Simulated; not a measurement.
# Rb3B3H12, PBE: a self-consistent calculation at fixed positions

Program: an electronic-structure code (development build), plane waves with its own PAW datasets. The cell is a slab in vacuum. It was generated, and needn't be a real material.

## Input

Lengths are in Å, energies in eV and positions fractional. Keys for the starting density, mixing and convergence are left out.

```yaml
crystal:
  lattice:
    - [3.729425, 0.0, 0.0]
    - [0.218385, 3.598851, 0.0]
    - [0.0, 0.0, 20.334151]
  atoms:
    - { symbol: Rb, position: [0.973163, 0.972128, 0.157936] }
    - { symbol: Rb, position: [0.957595, 0.939143, 0.347056] }
    - { symbol: Rb, position: [0.965719, 0.891041, 0.533159] }
    - { symbol: B, position: [0.503097, 0.493503, 0.065369] }
    - { symbol: B, position: [0.466066, 0.454322, 0.252114] }
    - { symbol: B, position: [0.472013, 0.386661, 0.437772] }
    - { symbol: H, position: [0.49663, 0.246714, 0.09573] }
    - { symbol: H, position: [0.472566, 0.20672, 0.283535] }
    - { symbol: H, position: [0.447498, 0.126828, 0.476695] }
    - { symbol: H, position: [0.503031, 0.721898, 0.096844] }
    - { symbol: H, position: [0.447106, 0.681649, 0.283953] }
    - { symbol: H, position: [0.447661, 0.61708, 0.477851] }
    - { symbol: H, position: [0.255315, 0.480191, 0.029746] }
    - { symbol: H, position: [0.237511, 0.465981, 0.217386] }
    - { symbol: H, position: [0.216863, 0.404833, 0.406994] }
    - { symbol: H, position: [0.755003, 0.46928, 0.033877] }
    - { symbol: H, position: [0.743854, 0.43521, 0.220105] }
    - { symbol: H, position: [0.708294, 0.423121, 0.409876] }
kpoints:
  mp_grid: { grid: [5, 5, 1], shift: [0.0, 0.0, 0.0] }
magnetization:
  spin_polarized: false
scf:
  occupations: { method: fermi_dirac }
  lower_state_search: "off"
hamiltonian:
  pseudopotentials: { kind: paw }
  xc: pbe
basis:
  ecutwfc: 420
```

## Result

- Free energy: -10459.0612 eV per cell, -581.0590 eV per atom (its zero depends on the PAW datasets)
- Energy extrapolated to zero smearing: -10459.0315 eV per cell
- Valence electrons: 48
- k-points at the start of the run: 13
- Spin: not polarised

Electrons near each atom are the smooth valence density's integral over a sphere (radii in Å: Rb 1.40, B 1.15, H 0.66). The spheres may overlap, only waves up to 11 Å⁻¹ are summed, and the values aren't ionic charges.

| Atom | Electrons |
|---|---|
| Rb 1 | 7.57 |
| Rb 2 | 7.56 |
| Rb 3 | 7.52 |
| B 4 | 4.08 |
| B 5 | 4.14 |
| B 6 | 3.98 |
| H 7 | 0.91 |
| H 8 | 0.90 |
| H 9 | 0.80 |
| H 10 | 0.95 |
| H 11 | 0.95 |
| H 12 | 0.85 |
| H 13 | 0.76 |
| H 14 | 0.89 |
| H 15 | 0.86 |
| H 16 | 0.79 |
| H 17 | 0.80 |
| H 18 | 0.93 |

Long-wave Fourier components of the smooth valence density, as its integral over the cell times exp(-iG·r), in electrons:

| h k l | d, Å | Re | Im |
|---|---|---|---|
| 0 0 1 | 20.334 | -8.81 | -24.8 |
| 0 0 2 | 10.167 | 4.08 | -3.28 |
| 0 0 3 | 6.778 | -6.45 | -3.55 |
| 0 0 4 | 5.083 | -0.04 | -4.54 |
| 0 0 5 | 4.067 | -2.93 | 5.20 |
| 1 0 0 | 3.723 | 4.70 | 1.71 |
| 1 0 1 | 3.662 | -3.83 | -1.69 |
| 1 0 -1 | 3.662 | -5.07 | 0.82 |
| 0 1 0 | 3.599 | 3.89 | 2.53 |
| 0 1 1 | 3.544 | -5.19 | -3.65 |
| 0 1 -1 | 3.544 | -4.35 | -0.84 |
| 1 0 2 | 3.496 | -0.03 | -1.25 |
| 1 0 -2 | 3.496 | -1.18 | 1.75 |
| 0 1 2 | 3.393 | 0.60 | 0.00 |

This state isn't known to be the ground state.
